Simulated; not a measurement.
# S8Nd8, PBE: a self-consistent calculation at fixed positions

Program: an electronic-structure code (development build), plane waves with its own PAW datasets. The cell is strained, with displaced atoms. It was generated, and needn't be a real material.

## Input

Lengths are in Å, energies in eV and positions fractional. Keys for the starting density, mixing and convergence are left out.

```yaml
crystal:
  lattice:
    - [-2.803906, 5.52625, -2.827912]
    - [0.029414, 5.516488, 5.606886]
    - [5.419026, -0.036811, -5.540661]
  atoms:
    - { symbol: S, position: [0.745933, 0.707716, 0.35814] }
    - { symbol: S, position: [0.755551, 0.238472, 0.374195] }
    - { symbol: S, position: [0.758122, 0.713025, 0.871882] }
    - { symbol: S, position: [0.221903, 0.232036, 0.164639] }
    - { symbol: S, position: [0.731343, 0.270168, 0.876666] }
    - { symbol: S, position: [0.23505, 0.756559, 0.117774] }
    - { symbol: S, position: [0.261277, 0.21689, 0.596739] }
    - { symbol: S, position: [0.270487, 0.742512, 0.648496] }
    - { symbol: Nd, position: [0.971161, 0.012834, 0.03253] }
    - { symbol: Nd, position: [0.979839, 0.505019, 0.049971] }
    - { symbol: Nd, position: [0.993125, 0.006317, 0.51874] }
    - { symbol: Nd, position: [0.46083, 0.487811, 0.711722] }
    - { symbol: Nd, position: [0.990461, 0.528612, 0.549007] }
    - { symbol: Nd, position: [0.518448, 0.989668, 0.724416] }
    - { symbol: Nd, position: [0.539672, 0.467584, 0.255842] }
    - { symbol: Nd, position: [0.498397, 0.96844, 0.219717] }
kpoints:
  mp_grid: { grid: [3, 3, 3], shift: [0.5, 0.0, 0.5] }
magnetization:
  spin_polarized: false
scf:
  occupations: { method: fermi_dirac }
  lower_state_search: "off"
hamiltonian:
  pseudopotentials: { kind: paw }
  xc: pbe
basis:
  ecutwfc: 420
```

## Result

- Free energy: -65881.5177 eV per cell, -4117.5949 eV per atom (its zero depends on the PAW datasets)
- Energy extrapolated to zero smearing: -65879.5219 eV per cell
- Valence electrons: 160
- k-points at the start of the run: 14
- Spin: not polarised

Electrons near each atom are the smooth valence density's integral over a sphere (radii in Å: S 1.32, Nd 1.40). The spheres may overlap, only waves up to 11 Å⁻¹ are summed, and the values aren't ionic charges.

| Atom | Electrons |
|---|---|
| S 1 | 5.80 |
| S 2 | 5.69 |
| S 3 | 5.63 |
| S 4 | 5.52 |
| S 5 | 5.57 |
| S 6 | 5.50 |
| S 7 | 5.58 |
| S 8 | 5.65 |
| Nd 9 | 11.79 |
| Nd 10 | 11.80 |
| Nd 11 | 11.65 |
| Nd 12 | 11.85 |
| Nd 13 | 11.78 |
| Nd 14 | 11.66 |
| Nd 15 | 11.80 |
| Nd 16 | 11.74 |

Long-wave Fourier components of the smooth valence density, as its integral over the cell times exp(-iG·r), in electrons:

| h k l | d, Å | Re | Im |
|---|---|---|---|
| 0 1 -1 | 6.701 | 4.90 | 2.33 |
| 0 0 1 | 6.564 | -3.54 | -2.53 |
| 1 0 0 | 6.456 | 0.55 | 6.18 |
| 0 1 0 | 6.412 | -1.04 | 0.72 |
| 1 1 0 | 5.512 | 0.27 | -1.60 |
| 1 0 1 | 5.063 | 7.17 | 1.00 |
| 1 1 -1 | 5.060 | 6.08 | -2.10 |
| 1 -1 1 | 4.325 | -8.91 | -0.87 |
| 1 0 -1 | 4.249 | -0.66 | 5.35 |
| 1 -1 0 | 3.962 | -0.87 | -2.82 |
| 0 1 -2 | 3.874 | 0.57 | 0.61 |
| 0 2 -1 | 3.780 | -5.88 | 3.05 |
| 1 2 -1 | 3.743 | 1.48 | 3.85 |
| 0 1 1 | 3.706 | -0.28 | -0.17 |

This state isn't known to be the ground state.
